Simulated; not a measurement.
# CHF3, B3LYP: a self-consistent calculation at fixed positions

Program: an electronic-structure code (development build), plane waves with its own PAW datasets. The system is an isolated atom, molecule or cluster in a periodic box.

## Input

Lengths are in Å, energies in eV and positions fractional. Keys for the starting density, mixing and convergence are left out.

```yaml
crystal:
  lattice:
    - [10.074779, 0.0, 0.0]
    - [0.0, 9.870401, 0.0]
    - [0.0, 0.0, 9.902323]
  atoms:
    - { symbol: C, position: [0.518660227, 0.459770895, 0.500363741] }
    - { symbol: H, position: [0.536491277, 0.422276543, 0.593622801] }
    - { symbol: F, position: [0.600579005, 0.407691505, 0.406377199] }
    - { symbol: F, position: [0.540039405, 0.592308495, 0.497374629] }
    - { symbol: F, position: [0.399420995, 0.439272757, 0.475290222] }
kpoints:
  mp_grid: { grid: [1, 1, 1], shift: [0, 0, 0] }
magnetization:
  spin_polarized: false
scf:
  occupations: { method: gaussian, width: 0.1038 }
hamiltonian:
  pseudopotentials: { kind: paw }
  xc: b3lyp
basis:
  ecutwfc: 420
```

## Result

- Free energy: -2699.2445 eV per cell, -539.8489 eV per atom (its zero depends on the PAW datasets)
- Valence electrons: 26
- k-points at the start of the run: 1
- Spin: not polarised

Electrons near each atom are the smooth valence density's integral over a sphere (radii in Å: C 1.06, H 0.66, F 0.96). The spheres may overlap, only waves up to 11 Å⁻¹ are summed, and the values aren't ionic charges.

| Atom | Electrons |
|---|---|
| C 1 | 6.31 |
| H 2 | 1.02 |
| F 3 | 6.88 |
| F 4 | 6.91 |
| F 5 | 7.00 |

Long-wave Fourier components of the smooth valence density, as its integral over the cell times exp(-iG·r), in electrons:

| h k l | d, Å | Re | Im |
|---|---|---|---|
| 1 0 0 | 10.075 | -22.2 | 2.38 |
| 0 0 1 | 9.902 | -23.8 | -4.56 |
| 0 1 0 | 9.870 | -22.2 | -3.84 |
| 1 0 1 | 7.062 | 22.0 | 1.88 |
| 1 0 -1 | 7.062 | 18.9 | -5.16 |
| 1 1 0 | 7.051 | 18.9 | 1.00 |
| 1 -1 0 | 7.051 | 19.0 | -4.23 |
| 0 1 1 | 6.991 | 18.2 | 6.77 |
| 0 1 -1 | 6.991 | 22.5 | -0.78 |
| 1 1 1 | 5.744 | -16.6 | -4.74 |
| 1 1 -1 | 5.744 | -17.5 | 2.89 |
| 1 -1 1 | 5.744 | -20.7 | 0.97 |
| 1 -1 -1 | 5.744 | -15.0 | 4.97 |
| 2 0 0 | 5.037 | 13.1 | -4.20 |

This state isn't known to be the ground state.
